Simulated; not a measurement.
# Cu2PbLu, HSE06: a self-consistent calculation at fixed positions

Program: an electronic-structure code (development build), plane waves with its own PAW datasets. The cell is a known structure type with other elements put in, then strained and with its atoms displaced. It was generated, and needn't be a real material.

## Input

Lengths are in Å, energies in eV and positions fractional. Keys for the starting density, mixing and convergence are left out.

```yaml
crystal:
  lattice:
    - [-0.002668, 3.386304, 3.381855]
    - [3.39484, -0.001203, 3.38039]
    - [3.392849, 3.382848, 0.000788]
  atoms:
    - { symbol: Cu, position: [0.246108, 0.254924, 0.24548] }
    - { symbol: Cu, position: [0.760056, 0.737655, 0.762901] }
    - { symbol: Pb, position: [0.054307, 0.029508, 0.98129] }
    - { symbol: Lu, position: [0.483584, 0.496194, 0.48339] }
kpoints:
  mp_grid: { grid: [3, 3, 3], shift: [0, 0, 0] }
magnetization:
  spin_polarized: false
scf:
  occupations: { method: fermi_dirac, width: 0.0255 }
hamiltonian:
  pseudopotentials: { kind: paw }
  xc: hse06
basis:
  ecutwfc: 420
```

## Result

The hybrid ran on the mesh above. Its free energy and density were then corrected to a 5×5×5 mesh, by adding the change that a PBE run showed between the two meshes.

- Free energy: -39890.9467 eV per cell, -9972.7367 eV per atom (its zero depends on the PAW datasets)
- Valence electrons: 77
- k-points at the start of the run: 14
- Spin: not polarised

Electrons near each atom are the smooth valence density's integral over a sphere (radii in Å: Cu 1.40, Pb 1.40, Lu 1.40). The spheres may overlap, only waves up to 11 Å⁻¹ are summed, and the values aren't ionic charges.

| Atom | Electrons |
|---|---|
| Cu 1 | 18.55 |
| Cu 2 | 18.54 |
| Pb 3 | 12.16 |
| Lu 4 | 22.82 |

Long-wave Fourier components of the smooth valence density, as its integral over the cell times exp(-iG·r), in electrons:

| h k l | d, Å | Re | Im |
|---|---|---|---|
| 1 0 0 | 3.914 | -9.08 | -5.22 |
| 0 1 0 | 3.912 | -12.0 | -2.26 |
| 1 1 1 | 3.910 | -11.8 | -8.23 |
| 0 0 1 | 3.909 | -8.23 | -0.98 |
| 0 1 1 | 3.395 | -4.21 | 1.89 |
| 1 0 1 | 3.385 | -4.48 | 3.35 |
| 1 1 0 | 3.381 | -5.36 | -1.98 |
| 1 -1 0 | 2.399 | 46.1 | -0.82 |
| 1 0 -1 | 2.396 | 45.7 | -2.33 |
| 1 1 2 | 2.396 | 45.1 | 1.97 |
| 1 2 1 | 2.395 | 44.9 | 0.59 |
| 2 1 1 | 2.393 | 43.8 | -0.09 |
| 0 1 -1 | 2.391 | 45.7 | -1.56 |
| 1 -1 -1 | 2.047 | -9.64 | -0.85 |

This state isn't known to be the ground state.
